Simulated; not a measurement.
# Cu4S6Sn2Se, a composed functional: a self-consistent calculation at fixed positions

Program: an electronic-structure code (development build), plane waves with its own PAW datasets. The cell is a crystal's, with a point defect. It was generated, and needn't be a real material.

## Input

Lengths are in Å, energies in eV and positions fractional. Keys for the starting density, mixing and convergence are left out.

```yaml
crystal:
  lattice:
    - [6.852154, -0.057146, -0.031044]
    - [3.475625, -5.92364, -0.023121]
    - [2.308333, -0.027289, -6.416664]
  atoms:
    - { symbol: Cu, position: [0.229428, 0.475599, 0.551719] }
    - { symbol: Cu, position: [0.69773, 0.53218, 0.99448] }
    - { symbol: Cu, position: [0.459913, 0.179213, 0.993705] }
    - { symbol: Cu, position: [0.564439, 0.814287, 0.520192] }
    - { symbol: S, position: [0.773009, 0.154959, 0.894156] }
    - { symbol: S, position: [0.919717, 0.859393, 0.403576] }
    - { symbol: S, position: [0.592557, 0.540584, 0.380018] }
    - { symbol: S, position: [0.134197, 0.466133, 0.846931] }
    - { symbol: S, position: [0.471062, 0.815265, 0.855198] }
    - { symbol: S, position: [0.307464, 0.162328, 0.355501] }
    - { symbol: Sn, position: [0.103198, 0.819007, 0.00776] }
    - { symbol: Sn, position: [0.898808, 0.178034, 0.505258] }
    - { symbol: Se, position: [0.911327, 0.768208, 0.83429] }
kpoints:
  mp_grid: { grid: [3, 3, 3], shift: [0.5, 0.5, 0.0] }
magnetization:
  spin_polarized: false
scf:
  occupations: { method: fermi_dirac }
  lower_state_search: "off"
hamiltonian:
  pseudopotentials: { kind: paw }
  xc: { exchange: { rpbe: 0.45, pbe: 0.55 }, correlation: pbe }
basis:
  ecutwfc: 420
```

## Result

- Free energy: -49453.8411 eV per cell, -3804.1416 eV per atom (its zero depends on the PAW datasets)
- Energy extrapolated to zero smearing: -49453.7812 eV per cell
- Valence electrons: 156
- k-points at the start of the run: 14
- Spin: not polarised

Electrons near each atom are the smooth valence density's integral over a sphere (radii in Å: Cu 1.40, S 1.32, Sn 1.40, Se 1.40). The spheres may overlap, only waves up to 11 Å⁻¹ are summed, and the values aren't ionic charges.

| Atom | Electrons |
|---|---|
| Cu 1 | 18.96 |
| Cu 2 | 18.66 |
| Cu 3 | 18.85 |
| Cu 4 | 18.81 |
| S 5 | 5.88 |
| S 6 | 5.42 |
| S 7 | 5.39 |
| S 8 | 6.49 |
| S 9 | 5.65 |
| S 10 | 5.32 |
| Sn 11 | 12.63 |
| Sn 12 | 12.29 |
| Se 13 | 16.18 |

Long-wave Fourier components of the smooth valence density, as its integral over the cell times exp(-iG·r), in electrons:

| h k l | d, Å | Re | Im |
|---|---|---|---|
| 0 0 1 | 6.406 | 7.34 | 22.4 |
| 0 1 0 | 5.894 | -7.59 | 15.6 |
| 1 1 0 | 5.685 | -13.3 | 14.0 |
| 1 0 0 | 5.614 | -8.25 | 9.78 |
| 1 1 1 | 5.089 | -8.97 | -0.29 |
| 1 0 1 | 5.029 | -5.05 | 20.5 |
| 0 1 1 | 4.343 | -10.9 | -5.51 |
| 0 1 -1 | 4.332 | 12.0 | 3.46 |
| 1 1 -1 | 3.727 | 17.9 | 15.1 |
| 1 0 -1 | 3.710 | -0.81 | 4.14 |
| 2 1 1 | 3.377 | -15.1 | -14.9 |
| 1 2 0 | 3.376 | 10.0 | 0.16 |
| 1 -1 0 | 3.332 | 11.1 | -3.86 |
| 1 1 2 | 3.244 | -4.03 | -6.87 |

This state isn't known to be the ground state.
